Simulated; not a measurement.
# Ru2Sn2Sm, r2SCAN: a self-consistent calculation at fixed positions

Program: an electronic-structure code (development build), plane waves with its own PAW datasets. The cell is a known structure type with other elements put in, at an estimated volume. It was generated, and needn't be a real material.

## Input

Lengths are in Å, energies in eV and positions fractional. Keys for the starting density, mixing and convergence are left out.

```yaml
crystal:
  lattice:
    - [0.0, 4.474715, 0.0]
    - [4.474715, 0.0, 0.0]
    - [2.237357, 2.237357, -5.291251]
  atoms:
    - { symbol: Ru, position: [0.75, 0.25, 0.5] }
    - { symbol: Ru, position: [0.25, 0.75, 0.5] }
    - { symbol: Sn, position: [0.375, 0.375, 0.25] }
    - { symbol: Sn, position: [0.625, 0.625, 0.75] }
    - { symbol: Sm, position: [0.0, 0.0, 0.0] }
kpoints:
  mp_grid: { grid: [5, 5, 4], shift: [0.0, 0.0, 0.0] }
magnetization:
  spin_polarized: false
scf:
  occupations: { method: fermi_dirac, width: 0.0254 }
  lower_state_search: standard
hamiltonian:
  pseudopotentials: { kind: paw }
  xc: r2scan
basis:
  ecutwfc: 500
```

## Result

- Free energy: -32113.2158 eV per cell, -6422.6432 eV per atom (its zero depends on the PAW datasets)
- Energy extrapolated to zero smearing: -32113.2079 eV per cell
- Valence electrons: 76
- k-points at the start of the run: 51 (the crystal's symmetry wasn't imposed)
- Spin: not polarised

Electrons near each atom are the smooth valence density's integral over a sphere (radii in Å: Ru 1.40, Sn 1.40, Sm 1.40). The spheres may overlap, only waves up to 11 Å⁻¹ are summed, and the values aren't ionic charges.

| Atom | Electrons |
|---|---|
| Ru 1 | 15.20 |
| Ru 2 | 15.20 |
| Sn 3 | 12.67 |
| Sn 4 | 12.67 |
| Sm 5 | 13.61 |

Long-wave Fourier components of the smooth valence density, as its integral over the cell times exp(-iG·r), in electrons:

| h k l | d, Å | Re | Im |
|---|---|---|---|
| 0 0 1 | 5.291 | -14.5 | 0.00 |
| 0 1 0 | 4.121 | -3.35 | 0.00 |
| 1 0 0 | 4.121 | -3.36 | 0.00 |
| 0 1 1 | 4.121 | -3.35 | 0.00 |
| 1 0 1 | 4.121 | -3.36 | 0.00 |
| 1 -1 0 | 3.164 | 5.86 | 0.00 |
| 1 1 1 | 3.164 | 5.86 | 0.00 |
| 0 1 -1 | 2.770 | 18.7 | 0.00 |
| 1 0 -1 | 2.770 | 18.7 | 0.00 |
| 0 1 2 | 2.770 | 18.7 | 0.00 |
| 1 0 2 | 2.770 | 18.7 | 0.00 |
| 1 1 0 | 2.716 | 25.3 | 0.00 |
| 1 -1 1 | 2.716 | 25.3 | 0.00 |
| 1 -1 -1 | 2.716 | 25.3 | 0.00 |

This state isn't known to be the ground state.
